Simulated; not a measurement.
# Sn4Rh2, PBE: a self-consistent calculation at fixed positions

Program: an electronic-structure code (development build), plane waves with its own PAW datasets. The cell matches entry 1523795 of the Crystallography Open Database, at 0.989 times its volume per atom.

## Input

Lengths are in Å, energies in eV and positions fractional. Keys for the starting density, mixing and convergence are left out.

```yaml
crystal:
  lattice:
    - [-3.193354, 3.193354, 2.817724]
    - [3.193354, -3.193354, 2.817724]
    - [3.193354, 3.193354, -2.817724]
  atoms:
    - { symbol: Sn, position: [0.6605, 0.1605, 0.821] }
    - { symbol: Sn, position: [0.1605, 0.3395, 0.5] }
    - { symbol: Sn, position: [0.3395, 0.8395, 0.179] }
    - { symbol: Sn, position: [0.8395, 0.6605, 0.5] }
    - { symbol: Rh, position: [0.25, 0.25, 0.0] }
    - { symbol: Rh, position: [0.75, 0.75, 0.0] }
kpoints:
  mp_grid: { grid: [4, 4, 4], shift: [0.5, 0.5, 0.5] }
magnetization:
  spin_polarized: false
scf:
  occupations: { method: fermi_dirac }
  lower_state_search: "off"
hamiltonian:
  pseudopotentials: { kind: paw }
  xc: pbe
basis:
  ecutwfc: 420
```

## Result

- Free energy: -36904.8966 eV per cell, -6150.8161 eV per atom (its zero depends on the PAW datasets)
- Energy extrapolated to zero smearing: -36904.8649 eV per cell
- Valence electrons: 90
- k-points at the start of the run: 11
- Spin: not polarised

Electrons near each atom are the smooth valence density's integral over a sphere (radii in Å: Sn 1.40, Rh 1.40). The spheres may overlap, only waves up to 11 Å⁻¹ are summed, and the values aren't ionic charges.

| Atom | Electrons |
|---|---|
| Sn 1 | 12.33 |
| Sn 2 | 12.33 |
| Sn 3 | 12.33 |
| Sn 4 | 12.33 |
| Rh 5 | 16.43 |
| Rh 6 | 16.43 |

Long-wave Fourier components of the smooth valence density, as its integral over the cell times exp(-iG·r), in electrons:

| h k l | d, Å | Re | Im |
|---|---|---|---|
| 0 0 1 | 4.516 | 15.3 | 0.00 |
| 1 -1 0 | 4.516 | 15.3 | 0.00 |
| 1 -1 -1 | 3.193 | 7.87 | 0.00 |
| 1 -1 1 | 3.193 | 7.87 | 0.00 |
| 1 1 -1 | 2.818 | 10.4 | 0.00 |
| 2 -1 0 | 2.548 | 21.3 | 0.00 |
| 2 -1 -1 | 2.548 | -21.3 | 0.00 |
| 0 1 1 | 2.548 | 21.3 | 0.00 |
| 0 1 -2 | 2.548 | -21.3 | 0.00 |
| 1 0 1 | 2.548 | -21.3 | 0.00 |
| 1 0 -2 | 2.548 | 21.3 | 0.00 |
| 1 -2 0 | 2.548 | -21.3 | 0.00 |
| 1 -2 1 | 2.548 | 21.3 | 0.00 |
| 0 2 -1 | 2.391 | -24.5 | 0.00 |

This state isn't known to be the ground state.
